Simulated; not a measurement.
# ScAu2Ge2, a composed functional: a self-consistent calculation at fixed positions

Program: an electronic-structure code (development build), plane waves with its own PAW datasets. The cell is a known structure type with other elements put in, then strained and with its atoms displaced. It was generated, and needn't be a real material.

## Input

Lengths are in Å, energies in eV and positions fractional. Keys for the starting density, mixing and convergence are left out.

```yaml
crystal:
  lattice:
    - [-0.028693, 4.300759, -0.061232]
    - [4.352056, -0.028693, 0.125851]
    - [2.016371, 2.206733, -5.048477]
  atoms:
    - { symbol: Sc, position: [0.998499, 0.986228, 0.007183] }
    - { symbol: Au, position: [0.762859, 0.208576, 0.518787] }
    - { symbol: Au, position: [0.2733, 0.761566, 0.499646] }
    - { symbol: Ge, position: [0.319429, 0.381554, 0.284906] }
    - { symbol: Ge, position: [0.616249, 0.641409, 0.750438] }
kpoints:
  mp_grid: { grid: [5, 5, 4], shift: [0.5, 0.0, 0.5] }
magnetization:
  spin_polarized: false
scf:
  occupations: { method: methfessel_paxton, width: 0.0333 }
  lower_state_search: "off"
hamiltonian:
  pseudopotentials: { kind: paw }
  xc: { exchange: { b88: 0.28, pbe: 0.72 }, correlation: pbe }
basis:
  ecutwfc: 420
```

## Result

- Free energy: -37054.4918 eV per cell, -7410.8984 eV per atom (its zero depends on the PAW datasets)
- Energy extrapolated to zero smearing: -37054.4917 eV per cell
- Valence electrons: 77
- k-points at the start of the run: 50
- Spin: not polarised

Electrons near each atom are the smooth valence density's integral over a sphere (radii in Å: Sc 1.40, Au 1.40, Ge 1.40). The spheres may overlap, only waves up to 11 Å⁻¹ are summed, and the values aren't ionic charges.

| Atom | Electrons |
|---|---|
| Sc 1 | 9.28 |
| Au 2 | 18.24 |
| Au 3 | 18.18 |
| Ge 4 | 13.50 |
| Ge 5 | 13.32 |

Long-wave Fourier components of the smooth valence density, as its integral over the cell times exp(-iG·r), in electrons:

| h k l | d, Å | Re | Im |
|---|---|---|---|
| 0 0 1 | 5.073 | -25.5 | 1.72 |
| 0 1 0 | 4.081 | -2.81 | 2.24 |
| 1 0 1 | 3.998 | -9.37 | -1.61 |
| 1 0 0 | 3.920 | -6.23 | -2.45 |
| 0 1 1 | 3.915 | -9.53 | 2.82 |
| 1 -1 0 | 3.075 | 1.87 | 9.71 |
| 1 1 1 | 3.038 | 2.28 | 2.53 |
| 0 1 -1 | 2.746 | 15.6 | 0.61 |
| 1 -1 1 | 2.703 | 25.9 | -6.18 |
| 1 0 2 | 2.695 | 21.1 | -1.17 |
| 1 1 0 | 2.630 | 22.5 | -0.29 |
| 1 0 -1 | 2.623 | 22.0 | 4.90 |
| 0 1 2 | 2.598 | 20.3 | -4.25 |
| 1 1 2 | 2.583 | 24.6 | -2.62 |

This state isn't known to be the ground state.
